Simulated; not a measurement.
# K4ZnAs2, a composed functional: a self-consistent calculation at fixed positions

Program: an electronic-structure code (development build), plane waves with its own PAW datasets. The cell is strained, with displaced atoms. It was generated, and needn't be a real material.

## Input

Lengths are in Å, energies in eV and positions fractional. Keys for the starting density, mixing and convergence are left out.

```yaml
crystal:
  lattice:
    - [5.819765, 0.05114, -0.112536]
    - [2.953773, 5.043805, -0.039587]
    - [2.749335, 1.728281, 8.959972]
  atoms:
    - { symbol: K, position: [0.855917, 0.772817, 0.605044] }
    - { symbol: K, position: [0.190878, 0.213554, 0.377389] }
    - { symbol: K, position: [0.636979, 0.566248, 0.12112] }
    - { symbol: K, position: [0.419543, 0.364257, 0.855486] }
    - { symbol: Zn, position: [0.957061, 0.01143, 0.00499] }
    - { symbol: As, position: [0.917745, 0.947563, 0.269585] }
    - { symbol: As, position: [0.116326, 0.121645, 0.73201] }
kpoints:
  mp_grid: { grid: [2, 2, 1], shift: [0, 0, 0] }
magnetization:
  spin_polarized: false
scf:
  occupations: { method: gaussian, width: 0.0207 }
hamiltonian:
  pseudopotentials: { kind: paw }
  xc:
    exchange: pbe
    correlation: pbe
    exx: { coeff: 0.327, omega: 0.326 }
basis:
  ecutwfc: 420
```

## Result

The hybrid ran on the mesh above. Its free energy and density were then corrected to a 4×4×2 mesh, by adding the change that a PBE run showed between the two meshes.

- Free energy: -19192.4925 eV per cell, -2741.7846 eV per atom (its zero depends on the PAW datasets)
- Valence electrons: 78
- k-points at the start of the run: 4
- Spin: not polarised

Electrons near each atom are the smooth valence density's integral over a sphere (radii in Å: K 1.40, Zn 1.40, As 1.40). The spheres may overlap, only waves up to 11 Å⁻¹ are summed, and the values aren't ionic charges.

| Atom | Electrons |
|---|---|
| K 1 | 7.85 |
| K 2 | 7.85 |
| K 3 | 7.85 |
| K 4 | 7.84 |
| Zn 5 | 11.17 |
| As 6 | 14.00 |
| As 7 | 13.94 |

Long-wave Fourier components of the smooth valence density, as its integral over the cell times exp(-iG·r), in electrons:

| h k l | d, Å | Re | Im |
|---|---|---|---|
| 0 0 1 | 9.005 | 6.60 | -0.20 |
| 1 1 1 | 4.957 | 26.1 | -6.58 |
| 1 0 0 | 4.943 | 27.2 | 1.41 |
| 0 1 0 | 4.927 | 23.7 | -7.82 |
| 1 1 0 | 4.795 | 12.6 | -0.02 |
| 0 1 1 | 4.715 | 8.63 | -4.85 |
| 1 0 1 | 4.628 | 8.72 | 2.22 |
| 0 0 2 | 4.503 | -14.2 | -0.35 |
| 1 0 -1 | 4.088 | -16.6 | 7.06 |
| 0 1 -1 | 4.014 | -10.6 | 0.89 |
| 1 1 2 | 3.998 | -9.29 | 3.61 |
| 1 1 -1 | 3.755 | 10.5 | 6.78 |
| 0 1 2 | 3.690 | 7.11 | 8.21 |
| 1 0 2 | 3.602 | 7.32 | 3.66 |

This state isn't known to be the ground state.
